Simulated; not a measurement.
# KBrO3, r2SCAN: a self-consistent calculation at fixed positions

Program: an electronic-structure code (development build), plane waves with its own PAW datasets. The cell is strained, with displaced atoms. It was generated, and needn't be a real material.

## Input

Lengths are in Å, energies in eV and positions fractional. Keys for the starting density, mixing and convergence are left out.

```yaml
crystal:
  lattice:
    - [4.464738, 0.070293, -0.055107]
    - [0.381568, 4.407623, -0.116358]
    - [0.261163, 0.17972, 4.377792]
  atoms:
    - { symbol: K, position: [0.966139, 0.001042, 0.968202] }
    - { symbol: Br, position: [0.50721, 0.507728, 0.513831] }
    - { symbol: O, position: [0.575385, 0.589858, 0.134511] }
    - { symbol: O, position: [0.128442, 0.604516, 0.604175] }
    - { symbol: O, position: [0.564523, 0.138988, 0.578274] }
kpoints:
  mp_grid: { grid: [4, 4, 4], shift: [0.0, 0.0, 0.0] }
magnetization:
  spin_polarized: false
scf:
  occupations: { method: gaussian, width: 0.0868 }
  lower_state_search: "off"
hamiltonian:
  pseudopotentials: { kind: paw }
  xc: r2scan
basis:
  ecutwfc: 500
```

## Result

- Free energy: -6036.1732 eV per cell, -1207.2346 eV per atom (its zero depends on the PAW datasets)
- Energy extrapolated to zero smearing: -6036.1732 eV per cell
- Valence electrons: 34
- k-points at the start of the run: 36
- Spin: not polarised

Electrons near each atom are the smooth valence density's integral over a sphere (radii in Å: K 1.40, Br 1.40, O 0.95). The spheres may overlap, only waves up to 11 Å⁻¹ are summed, and the values aren't ionic charges.

| Atom | Electrons |
|---|---|
| K 1 | 7.87 |
| Br 2 | 7.84 |
| O 3 | 5.68 |
| O 4 | 5.68 |
| O 5 | 5.76 |

Long-wave Fourier components of the smooth valence density, as the integral over the cell of the density times exp(-iG·r), in electrons:

| h k l | d, Å | Re | Im |
|---|---|---|---|
| 1 0 0 | 4.438 | -3.63 | 2.30 |
| 0 1 0 | 4.402 | -2.85 | 2.24 |
| 0 0 1 | 4.384 | -3.03 | 3.46 |
| 1 1 0 | 3.297 | 8.79 | 5.96 |
| 1 0 1 | 3.193 | 8.86 | 7.20 |
| 0 1 1 | 3.130 | 7.31 | 5.13 |
| 0 1 -1 | 3.083 | 3.53 | -0.54 |
| 1 0 -1 | 3.049 | 3.41 | -0.40 |
| 1 -1 0 | 2.978 | 3.32 | 0.15 |
| 1 1 1 | 2.694 | -1.90 | -9.17 |
| 1 1 -1 | 2.579 | 12.0 | -6.41 |
| 1 -1 1 | 2.487 | 11.5 | -3.62 |
| 1 -1 -1 | 2.440 | 10.2 | 7.90 |
| 2 0 0 | 2.219 | 8.48 | -7.49 |

This state isn't known to be the ground state.
